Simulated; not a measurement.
# O10La3Re2F, a composed functional: a self-consistent calculation at fixed positions

Program: an electronic-structure code (development build), plane waves with its own PAW datasets. The cell is a crystal's, with a point defect. It was generated, and needn't be a real material.

## Input

Lengths are in Å, energies in eV and positions fractional. Keys for the starting density, mixing and convergence are left out.

```yaml
crystal:
  lattice:
    - [4.030989, 4.015588, 0.001577]
    - [4.03161, -4.016212, -0.001216]
    - [3.118578, -0.002522, -6.562546]
  atoms:
    - { symbol: O, position: [0.679721, 0.670983, 0.525962] }
    - { symbol: O, position: [0.327759, 0.331965, 0.468327] }
    - { symbol: O, position: [0.918527, 0.91344, 0.708665] }
    - { symbol: O, position: [0.112678, 0.094088, 0.282537] }
    - { symbol: La, position: [0.252786, 0.748714, 0.494117] }
    - { symbol: La, position: [0.732372, 0.257346, 0.507036] }
    - { symbol: O, position: [0.404472, 0.865721, 0.797204] }
    - { symbol: O, position: [0.131842, 0.589799, 0.216273] }
    - { symbol: O, position: [0.600784, 0.123238, 0.218333] }
    - { symbol: O, position: [0.879358, 0.403054, 0.779407] }
    - { symbol: La, position: [0.011151, 0.002755, 0.991232] }
    - { symbol: Re, position: [0.640124, 0.632123, 0.83422] }
    - { symbol: Re, position: [0.362298, 0.355401, 0.177236] }
    - { symbol: O, position: [0.649885, 0.649934, 0.09836] }
    - { symbol: O, position: [0.35756, 0.351056, 0.907204] }
    - { symbol: F, position: [0.503029, 0.007128, 0.952153] }
kpoints:
  mp_grid: { grid: [4, 4, 3], shift: [0.0, 0.0, 0.0] }
magnetization:
  spin_polarized: false
scf:
  occupations: { method: tetrahedron }
  lower_state_search: "off"
hamiltonian:
  pseudopotentials: { kind: paw }
  xc:
    exchange: { pbe: { weight: 1.0, kappa: 0.666, mu: 0.1292 } }
    correlation: pbe
basis:
  ecutwfc: 420
```

## Result

- Free energy: -46331.1821 eV per cell, -2895.6989 eV per atom (its zero depends on the PAW datasets)
- Valence electrons: 130
- k-points at the start of the run: 26
- Spin: not polarised

Electrons near each atom are the smooth valence density's integral over a sphere (radii in Å: O 0.95, La 1.40, Re 1.40, F 0.96). The spheres may overlap, only waves up to 11 Å⁻¹ are summed, and the values aren't ionic charges.

| Atom | Electrons |
|---|---|
| O 1 | 5.61 |
| O 2 | 5.67 |
| O 3 | 5.68 |
| O 4 | 5.76 |
| La 5 | 8.15 |
| La 6 | 8.13 |
| O 7 | 5.65 |
| O 8 | 5.66 |
| O 9 | 5.64 |
| O 10 | 5.65 |
| La 11 | 8.08 |
| Re 12 | 14.30 |
| Re 13 | 14.59 |
| O 14 | 5.63 |
| O 15 | 5.64 |
| F 16 | 6.68 |

Long-wave Fourier components of the smooth valence density, as its integral over the cell times exp(-iG·r), in electrons:

| h k l | d, Å | Re | Im |
|---|---|---|---|
| 0 0 1 | 6.563 | 10.4 | 1.52 |
| 1 0 0 | 5.395 | -19.2 | -0.99 |
| 0 1 0 | 5.394 | -5.87 | -1.08 |
| 0 1 1 | 5.026 | -14.5 | 2.01 |
| 1 0 1 | 5.023 | -29.1 | -0.35 |
| 1 -1 0 | 4.016 | 19.2 | -2.23 |
| 1 1 1 | 3.993 | 12.4 | -1.00 |
| 1 1 0 | 3.641 | -1.07 | -0.06 |
| 1 0 -1 | 3.639 | 8.75 | 0.09 |
| 0 1 -1 | 3.638 | 19.5 | -1.68 |
| 1 -1 -1 | 3.426 | 9.47 | 2.31 |
| 1 -1 1 | 3.424 | 9.54 | -1.71 |
| 0 1 2 | 3.310 | 2.62 | 4.26 |
| 1 0 2 | 3.308 | -5.16 | -3.66 |

This state isn't known to be the ground state.
